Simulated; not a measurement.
# As2, a composed functional: a self-consistent calculation at fixed positions

Program: an electronic-structure code (development build), plane waves with its own PAW datasets. The cell is a known structure type with other elements put in, then strained and with its atoms displaced. It was generated, and needn't be a real material.

## Input

Lengths are in Å, energies in eV and positions fractional. Keys for the starting density, mixing and convergence are left out.

```yaml
crystal:
  lattice:
    - [1.193902, -1.462904, -2.996607]
    - [-1.219223, 3.300516, 0.017969]
    - [4.023972, 1.418608, 3.013065]
  atoms:
    - { symbol: As, position: [0.31912, 0.161721, 0.483608] }
    - { symbol: As, position: [0.65374, 0.825198, 0.502596] }
kpoints:
  mp_grid: { grid: [6, 6, 4], shift: [0.5, 0.0, 0.5] }
magnetization:
  spin_polarized: false
scf:
  occupations: { method: fermi_dirac }
  lower_state_search: "off"
hamiltonian:
  pseudopotentials: { kind: paw }
  xc: { exchange: r2scan, correlation: pbe }
basis:
  ecutwfc: 500
```

## Result

- Free energy: -9722.4959 eV per cell, -4861.2479 eV per atom (its zero depends on the PAW datasets)
- Energy extrapolated to zero smearing: -9722.4776 eV per cell
- Valence electrons: 30
- k-points at the start of the run: 72
- Spin: not polarised

Electrons near each atom are the smooth valence density's integral over a sphere (radii in Å: As 1.40). The spheres may overlap, only waves up to 11 Å⁻¹ are summed, and the values aren't ionic charges.

| Atom | Electrons |
|---|---|
| As 1 | 15.37 |
| As 2 | 15.37 |

Long-wave Fourier components of the smooth valence density, as its integral over the cell times exp(-iG·r), in electrons:

| h k l | d, Å | Re | Im |
|---|---|---|---|
| 0 0 1 | 4.785 | -24.9 | -1.08 |
| 1 -1 0 | 3.003 | 10.4 | 0.46 |
| 1 0 -1 | 2.991 | 11.0 | 0.46 |
| 0 1 0 | 2.952 | 9.84 | 0.40 |
| 1 -1 -1 | 2.812 | -8.90 | -0.01 |
| 0 1 -1 | 2.811 | -8.48 | 0.02 |
| 1 0 0 | 2.794 | -9.52 | -0.81 |
| 0 0 2 | 2.392 | 16.7 | 1.45 |
| 1 -1 1 | 2.340 | -9.35 | -0.82 |
| 1 0 -2 | 2.339 | -9.95 | 0.01 |
| 0 1 1 | 2.292 | -8.86 | -0.75 |
| 0 1 -2 | 2.105 | 5.80 | -0.27 |
| 1 -1 -2 | 2.088 | 6.10 | -0.26 |
| 1 0 1 | 2.077 | 6.57 | 0.85 |

This state isn't known to be the ground state.
